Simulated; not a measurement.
# Ba2CaOsO6, PBE: a self-consistent calculation at fixed positions

Program: an electronic-structure code (development build), plane waves with its own PAW datasets. The cell is disordered. It was generated, and needn't be a real material.

## Input

Lengths are in Å, energies in eV and positions fractional. Keys for the starting density, mixing and convergence are left out.

```yaml
crystal:
  lattice:
    - [4.855097, 0.653648, -0.464561]
    - [0.696787, 5.397934, -0.216148]
    - [-1.561597, -0.214071, 6.078626]
  atoms:
    - { symbol: Ba, position: [0.440352, 0.365436, 0.933774] }
    - { symbol: Ba, position: [0.970807, 0.169008, 0.442369] }
    - { symbol: Ca, position: [0.838002, 0.788985, 0.938946] }
    - { symbol: Os, position: [0.334572, 0.678355, 0.331001] }
    - { symbol: O, position: [0.087937, 0.061926, 0.860335] }
    - { symbol: O, position: [0.014663, 0.307458, 0.074801] }
    - { symbol: O, position: [0.715408, 0.671223, 0.235592] }
    - { symbol: O, position: [0.687986, 0.535807, 0.626138] }
    - { symbol: O, position: [0.436896, 0.350713, 0.526621] }
    - { symbol: O, position: [0.245624, 0.016162, 0.141582] }
kpoints:
  mp_grid: { grid: [4, 4, 3], shift: [0.0, 0.5, 0.5] }
magnetization:
  spin_polarized: false
scf:
  occupations: { method: fermi_dirac }
  lower_state_search: "off"
hamiltonian:
  pseudopotentials: { kind: paw }
  xc: pbe
basis:
  ecutwfc: 420
```

## Result

- Free energy: -28494.8486 eV per cell, -2849.4849 eV per atom (its zero depends on the PAW datasets)
- Energy extrapolated to zero smearing: -28494.7208 eV per cell
- Valence electrons: 82
- k-points at the start of the run: 24
- Spin: not polarised

Electrons near each atom are the smooth valence density's integral over a sphere (radii in Å: Ba 1.40, Ca 1.40, Os 1.40, O 0.95). The spheres may overlap, only waves up to 11 Å⁻¹ are summed, and the values aren't ionic charges.

| Atom | Electrons |
|---|---|
| Ba 1 | 7.55 |
| Ba 2 | 7.52 |
| Ca 3 | 8.69 |
| Os 4 | 14.79 |
| O 5 | 5.56 |
| O 6 | 5.53 |
| O 7 | 5.53 |
| O 8 | 5.58 |
| O 9 | 5.57 |
| O 10 | 5.54 |

Long-wave Fourier components of the smooth valence density, as its integral over the cell times exp(-iG·r), in electrons:

| h k l | d, Å | Re | Im |
|---|---|---|---|
| 0 0 1 | 5.902 | 3.92 | -11.8 |
| 0 1 0 | 5.257 | -7.69 | 2.42 |
| 1 0 0 | 4.488 | -0.01 | -5.74 |
| 1 0 -1 | 4.317 | 20.1 | -1.02 |
| 0 1 -1 | 3.957 | -0.92 | -1.90 |
| 1 1 0 | 3.912 | 9.97 | -12.2 |
| 0 1 1 | 3.894 | 18.5 | 1.51 |
| 1 1 -1 | 3.827 | -4.35 | 5.14 |
| 1 0 1 | 3.115 | 2.05 | 3.75 |
| 1 -1 0 | 3.067 | 19.1 | -0.41 |
| 1 -1 -1 | 2.996 | -3.64 | -13.3 |
| 0 0 2 | 2.951 | 4.45 | 6.08 |
| 1 0 -2 | 2.948 | -1.88 | 0.94 |
| 1 1 1 | 2.889 | -17.5 | -2.77 |

This state isn't known to be the ground state.
